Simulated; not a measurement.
# TmF3Rb, PBE +U with spin-orbit coupling: a self-consistent calculation at fixed positions

Program: an electronic-structure code (development build), plane waves with its own PAW datasets. The cell is a known structure type with other elements put in, at an estimated volume. It was generated, and needn't be a real material.

## Input

Lengths are in Å, energies in eV and positions fractional. Keys for the starting density, mixing and convergence are left out.

```yaml
crystal:
  lattice:
    - [4.74047751, 0.0, 0.0]
    - [0.0, 4.74047751, 0.0]
    - [0.0, 0.0, 4.74047751]
  atoms:
    - { symbol: Tm, position: [0.0, 0.0, 0.0] }
    - { symbol: F, position: [0.5, 0.0, 0.0] }
    - { symbol: F, position: [0.0, 0.5, 0.0] }
    - { symbol: F, position: [0.0, 0.0, 0.5] }
    - { symbol: Rb, position: [0.5, 0.5, 0.5] }
kpoints:
  mp_grid: { grid: [4, 4, 4], shift: [0.0, 0.0, 0.0] }
magnetization:
  noncollinear: true
  spin_orbit: true
scf:
  occupations: { method: fermi_dirac, width: 0.027 }
hamiltonian:
  pseudopotentials: { kind: paw_fr }
  xc: pbe
  hubbard:
    projectors: all-electron-ortho-atomic
    sites: [{ species: Tm, l: f, u: 7.83, j: 0.89 }]
basis:
  ecutwfc: 420
```

## Result

- Free energy: -18625.6486 eV per cell, -3725.1297 eV per atom (its zero depends on the PAW datasets)
- Energy extrapolated to zero smearing: -18625.6306 eV per cell
- Valence electrons: 53
- k-points at the start of the run: 36 (the crystal's symmetry wasn't imposed)
- Spin: spinor wavefunctions, with every site's spin moment under 0.01 μB

Electrons near each atom are the smooth valence density's integral over a sphere (radii in Å: Tm 1.40, F 0.96, Rb 1.40). The spheres may overlap, only waves up to 11 Å⁻¹ are summed, and the values aren't ionic charges.

| Atom | Electrons |
|---|---|
| Tm 1 | 20.82 |
| F 2 | 6.68 |
| F 3 | 6.68 |
| F 4 | 6.68 |
| Rb 5 | 7.46 |

Eigenvalues of the Hubbard occupation matrices (spin and orbital together):

- Tm 1 4f: 0.38 0.38 1.00 1.00 1.00 1.00 1.00 1.00 1.00 1.00 1.00 1.00 1.00 1.00

Long-wave Fourier components of the smooth valence density, as its integral over the cell times exp(-iG·r), in electrons:

| h k l | d, Å | Re | Im |
|---|---|---|---|
| 0 0 1 | 4.740 | 19.4 | 0.00 |
| 0 1 0 | 4.740 | 19.4 | 0.00 |
| 1 0 0 | 4.740 | 19.4 | 0.00 |
| 0 1 1 | 3.352 | 15.7 | 0.00 |
| 0 1 -1 | 3.352 | 15.7 | 0.00 |
| 1 0 1 | 3.352 | 15.7 | 0.00 |
| 1 0 -1 | 3.352 | 15.7 | 0.00 |
| 1 1 0 | 3.352 | 15.7 | 0.00 |
| 1 -1 0 | 3.352 | 15.7 | 0.00 |
| 1 1 1 | 2.737 | -4.34 | 0.00 |
| 1 1 -1 | 2.737 | -4.34 | 0.00 |
| 1 -1 1 | 2.737 | -4.34 | 0.00 |
| 1 -1 -1 | 2.737 | -4.34 | 0.00 |
| 0 0 2 | 2.370 | 30.7 | 0.00 |

A later search on this cell and these settings reached a lower state, so the state above isn't the ground state. An open f shell has many self-consistent states, and a run often ends in a higher one.
